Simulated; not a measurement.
# NEr3In, r2SCAN +U: a self-consistent calculation at fixed positions

Program: an electronic-structure code (development build), plane waves with its own PAW datasets. The cell is a known structure type with other elements put in, at an estimated volume. It was generated, and needn't be a real material.

## Input

Lengths are in Å, energies in eV and positions fractional. Keys for the starting density, mixing and convergence are left out.

```yaml
crystal:
  lattice:
    - [4.745243, 0.0, 0.0]
    - [0.0, 4.745243, 0.0]
    - [0.0, 0.0, 4.745243]
  atoms:
    - { symbol: "N", position: [0.5, 0.5, 0.5] }
    - { symbol: Er, position: [0.5, 0.5, 0.0] }
    - { symbol: Er, position: [0.0, 0.5, 0.5] }
    - { symbol: Er, position: [0.5, 0.0, 0.5] }
    - { symbol: In, position: [0.0, 0.0, 0.0] }
kpoints:
  mp_grid: { grid: [4, 4, 4], shift: [0.5, 0.5, 0.5] }
magnetization:
  spin_polarized: false
scf:
  occupations: { method: fermi_dirac }
hamiltonian:
  pseudopotentials: { kind: paw }
  xc: r2scan
  hubbard:
    projectors: all-electron-ortho-atomic
    sites: [{ species: Er, l: f, u: 4.82, j: 0.77 }]
basis:
  ecutwfc: 500
```

## Result

- Free energy: -42286.7717 eV per cell, -8457.3543 eV per atom (its zero depends on the PAW datasets)
- Energy extrapolated to zero smearing: -42286.5851 eV per cell
- Valence electrons: 84
- k-points at the start of the run: 32 (the crystal's symmetry wasn't imposed)
- Spin: not polarised

Electrons near each atom are the smooth valence density's integral over a sphere (radii in Å: N 1.02, Er 1.40, In 1.40). The spheres may overlap, only waves up to 11 Å⁻¹ are summed, and the values aren't ionic charges.

| Atom | Electrons |
|---|---|
| N 1 | 4.94 |
| Er 2 | 20.10 |
| Er 3 | 20.10 |
| Er 4 | 20.10 |
| In 5 | 11.63 |

Eigenvalues of the Hubbard occupation matrices (for one spin):

- Er 2 4f: 0.01 0.81 0.98 0.99 1.00 1.00 1.00
- Er 3 4f: 0.01 0.81 0.98 0.99 1.00 1.00 1.00
- Er 4 4f: 0.01 0.81 0.98 0.99 1.00 1.00 1.00

Long-wave Fourier components of the smooth valence density, as its integral over the cell times exp(-iG·r), in electrons:

| h k l | d, Å | Re | Im |
|---|---|---|---|
| 0 0 1 | 4.745 | -12.3 | 0.00 |
| 0 1 0 | 4.745 | -12.3 | 0.00 |
| 1 0 0 | 4.745 | -12.3 | 0.00 |
| 0 1 1 | 3.355 | -3.33 | 0.00 |
| 0 1 -1 | 3.355 | -3.34 | 0.00 |
| 1 0 1 | 3.355 | -3.33 | 0.00 |
| 1 0 -1 | 3.355 | -3.34 | 0.00 |
| 1 1 0 | 3.355 | -3.34 | 0.00 |
| 1 -1 0 | 3.355 | -3.33 | 0.00 |
| 1 1 1 | 2.740 | 44.7 | 0.00 |
| 1 1 -1 | 2.740 | 44.6 | 0.00 |
| 1 -1 1 | 2.740 | 44.7 | 0.00 |
| 1 -1 -1 | 2.740 | 44.7 | 0.00 |
| 0 0 2 | 2.373 | 45.3 | 0.00 |

This state isn't known to be the ground state.
